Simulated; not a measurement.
# PbTb2Ni, r2SCAN: a self-consistent calculation at fixed positions

Program: an electronic-structure code (development build), plane waves with its own PAW datasets. The cell is a known structure type with other elements put in, then strained and with its atoms displaced. It was generated, and needn't be a real material.

## Input

Lengths are in Å, energies in eV and positions fractional. Keys for the starting density, mixing and convergence are left out.

```yaml
crystal:
  lattice:
    - [-0.018465, 3.637292, 3.602286]
    - [3.677712, -0.10219, 3.686011]
    - [3.593238, 3.636543, -0.017716]
  atoms:
    - { symbol: Pb, position: [0.010611, 0.997289, 0.997081] }
    - { symbol: Tb, position: [0.249186, 0.245534, 0.238256] }
    - { symbol: Tb, position: [0.504856, 0.486553, 0.506523] }
    - { symbol: Ni, position: [0.751741, 0.742159, 0.761471] }
kpoints:
  mp_grid: { grid: [4, 4, 4], shift: [0.5, 0.5, 0.5] }
magnetization:
  spin_polarized: false
scf:
  occupations: { method: gaussian, width: 0.0809 }
  lower_state_search: standard
hamiltonian:
  pseudopotentials: { kind: paw }
  xc: r2scan
basis:
  ecutwfc: 500
```

## Result

- Free energy: -37668.7767 eV per cell, -9417.1942 eV per atom (its zero depends on the PAW datasets)
- Energy extrapolated to zero smearing: -37668.7479 eV per cell
- Valence electrons: 70
- k-points at the start of the run: 32
- Spin: not polarised

Electrons near each atom are the smooth valence density's integral over a sphere (radii in Å: Pb 1.40, Tb 1.40, Ni 1.38). The spheres may overlap, only waves up to 11 Å⁻¹ are summed, and the values aren't ionic charges.

| Atom | Electrons |
|---|---|
| Pb 1 | 12.18 |
| Tb 2 | 16.95 |
| Tb 3 | 16.91 |
| Ni 4 | 17.22 |

Long-wave Fourier components of the smooth valence density, as its integral over the cell times exp(-iG·r), in electrons:

| h k l | d, Å | Re | Im |
|---|---|---|---|
| 0 1 0 | 4.332 | -4.67 | 0.12 |
| 1 0 0 | 4.202 | -4.07 | 1.06 |
| 0 0 1 | 4.201 | -2.10 | 2.06 |
| 1 1 1 | 4.175 | -6.35 | -1.88 |
| 1 0 1 | 3.686 | -5.77 | -1.22 |
| 1 1 0 | 3.651 | -5.86 | -0.75 |
| 0 1 1 | 3.643 | -5.79 | -0.13 |
| 0 1 -1 | 2.630 | 39.8 | 2.38 |
| 1 -1 0 | 2.628 | 39.8 | -2.74 |
| 1 2 1 | 2.602 | 39.4 | 2.50 |
| 2 1 1 | 2.559 | 38.9 | -0.21 |
| 1 0 -1 | 2.557 | 38.9 | -0.35 |
| 1 1 2 | 2.556 | 38.7 | 0.13 |
| 1 -1 1 | 2.256 | -1.73 | 3.46 |

This state isn't known to be the ground state.
